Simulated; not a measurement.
# MgK2H4, PBE: a self-consistent calculation at fixed positions

Program: an electronic-structure code (development build), plane waves with its own PAW datasets. The cell is strained, with displaced atoms. It was generated, and needn't be a real material.

## Input

Lengths are in Å, energies in eV and positions fractional. Keys for the starting density, mixing and convergence are left out.

```yaml
crystal:
  lattice:
    - [0.005148, 4.261853, -0.020251]
    - [3.897659, 0.005148, -0.045143]
    - [2.027416, 2.167599, -6.774157]
  atoms:
    - { symbol: Mg, position: [0.042553, 0.984994, 0.988177] }
    - { symbol: K, position: [0.338186, 0.285012, 0.322535] }
    - { symbol: K, position: [0.651033, 0.675543, 0.67319] }
    - { symbol: H, position: [0.141956, 0.201963, 0.706327] }
    - { symbol: H, position: [0.846391, 0.872766, 0.27893] }
    - { symbol: H, position: [0.507695, 0.046213, 0.986128] }
    - { symbol: H, position: [0.028733, 0.512763, 0.99634] }
kpoints:
  mp_grid: { grid: [5, 5, 3], shift: [0.5, 0.5, 0.5] }
magnetization:
  spin_polarized: false
scf:
  occupations: { method: fermi_dirac, width: 0.12 }
  lower_state_search: "off"
hamiltonian:
  pseudopotentials: { kind: paw }
  xc: pbe
basis:
  ecutwfc: 420
```

## Result

- Free energy: -5064.2216 eV per cell, -723.4602 eV per atom (its zero depends on the PAW datasets)
- Energy extrapolated to zero smearing: -5064.2216 eV per cell
- Valence electrons: 32
- k-points at the start of the run: 38
- Spin: not polarised

Electrons near each atom are the smooth valence density's integral over a sphere (radii in Å: Mg 1.40, K 1.40, H 0.66). The spheres may overlap, only waves up to 11 Å⁻¹ are summed, and the values aren't ionic charges.

| Atom | Electrons |
|---|---|
| Mg 1 | 9.03 |
| K 2 | 7.84 |
| K 3 | 7.84 |
| H 4 | 0.65 |
| H 5 | 0.64 |
| H 6 | 0.64 |
| H 7 | 0.67 |

Long-wave Fourier components of the smooth valence density, as its integral over the cell times exp(-iG·r), in electrons:

| h k l | d, Å | Re | Im |
|---|---|---|---|
| 0 0 1 | 6.740 | 3.72 | 0.67 |
| 1 0 1 | 4.075 | 2.87 | -1.93 |
| 1 0 0 | 4.052 | 1.84 | -2.43 |
| 0 1 1 | 3.767 | 0.76 | -0.21 |
| 0 1 0 | 3.721 | 4.56 | -0.17 |
| 0 0 2 | 3.370 | 0.84 | 0.97 |
| 1 0 2 | 3.107 | 16.0 | -0.65 |
| 1 0 -1 | 3.077 | 15.4 | -2.24 |
| 0 1 2 | 2.978 | 14.9 | 3.30 |
| 0 1 -1 | 2.911 | 15.1 | 1.45 |
| 1 1 1 | 2.879 | 16.4 | 1.09 |
| 1 -1 0 | 2.873 | 15.9 | -3.03 |
| 1 1 2 | 2.671 | 2.49 | -0.37 |
| 1 -1 -1 | 2.652 | 2.39 | -2.72 |

This state isn't known to be the ground state.
